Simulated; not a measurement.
# Ca2F12Pd2, PBE: a self-consistent calculation at fixed positions

Program: an electronic-structure code (development build), plane waves with its own PAW datasets. The cell is disordered. It was generated, and needn't be a real material.

## Input

Lengths are in Å, energies in eV and positions fractional. Keys for the starting density, mixing and convergence are left out.

```yaml
crystal:
  lattice:
    - [6.250858, 0.245928, 0.131716]
    - [-0.100531, 6.948629, 0.377572]
    - [0.06682, 0.348035, 5.554481]
  atoms:
    - { symbol: Ca, position: [0.76049, 0.288005, 0.753747] }
    - { symbol: Ca, position: [0.261483, 0.047584, 0.129275] }
    - { symbol: F, position: [0.996121, 0.65436, 0.029757] }
    - { symbol: F, position: [0.326324, 0.488686, 0.328539] }
    - { symbol: F, position: [0.550297, 0.295154, 0.311263] }
    - { symbol: F, position: [0.372013, 0.605253, 0.659134] }
    - { symbol: F, position: [0.580124, 0.022236, 0.477371] }
    - { symbol: F, position: [0.300513, 0.663483, 0.035162] }
    - { symbol: F, position: [0.370234, 0.417702, 0.939358] }
    - { symbol: F, position: [0.709665, 0.01836, 0.16039] }
    - { symbol: F, position: [0.216569, 0.26822, 0.675581] }
    - { symbol: F, position: [0.890063, 0.03242, 0.425897] }
    - { symbol: F, position: [0.274345, 0.866849, 0.699928] }
    - { symbol: F, position: [0.599055, 0.776377, 0.311394] }
    - { symbol: Pd, position: [0.651571, 0.788986, 0.850711] }
    - { symbol: Pd, position: [0.011003, 0.682402, 0.478552] }
kpoints:
  mp_grid: { grid: [3, 3, 3], shift: [0.5, 0.0, 0.0] }
magnetization:
  spin_polarized: false
scf:
  occupations: { method: fermi_dirac }
  lower_state_search: "off"
hamiltonian:
  pseudopotentials: { kind: paw }
  xc: pbe
basis:
  ecutwfc: 420
```

## Result

- Free energy: -27256.3987 eV per cell, -1703.5249 eV per atom (its zero depends on the PAW datasets)
- Energy extrapolated to zero smearing: -27256.0045 eV per cell
- Valence electrons: 140
- k-points at the start of the run: 14
- Spin: not polarised

Electrons near each atom are the smooth valence density's integral over a sphere (radii in Å: Ca 1.40, F 0.96, Pd 1.40). The spheres may overlap, only waves up to 11 Å⁻¹ are summed, and the values aren't ionic charges.

| Atom | Electrons |
|---|---|
| Ca 1 | 8.12 |
| Ca 2 | 8.13 |
| F 3 | 6.53 |
| F 4 | 6.43 |
| F 5 | 6.50 |
| F 6 | 6.47 |
| F 7 | 6.53 |
| F 8 | 6.49 |
| F 9 | 6.52 |
| F 10 | 6.57 |
| F 11 | 6.54 |
| F 12 | 6.58 |
| F 13 | 6.53 |
| F 14 | 6.51 |
| Pd 15 | 16.66 |
| Pd 16 | 16.66 |

Long-wave Fourier components of the smooth valence density, as its integral over the cell times exp(-iG·r), in electrons:

| h k l | d, Å | Re | Im |
|---|---|---|---|
| 0 1 0 | 6.911 | 1.12 | 27.0 |
| 1 0 0 | 6.252 | -14.7 | -3.08 |
| 0 0 1 | 5.525 | -7.30 | 2.67 |
| 1 1 0 | 4.688 | -5.56 | 27.2 |
| 1 -1 0 | 4.586 | -1.19 | 13.8 |
| 0 1 1 | 4.581 | -6.98 | -4.93 |
| 1 0 1 | 4.209 | -9.28 | -2.86 |
| 0 1 -1 | 4.091 | 1.55 | 9.09 |
| 1 0 -1 | 4.074 | -13.0 | -1.56 |
| 1 1 1 | 3.771 | 14.9 | -13.2 |
| 1 -1 -1 | 3.624 | 13.7 | 4.82 |
| 0 2 0 | 3.455 | -14.9 | -7.66 |
| 1 -1 1 | 3.441 | 1.32 | 6.30 |
| 1 1 -1 | 3.406 | -21.3 | -10.6 |

This state isn't known to be the ground state.
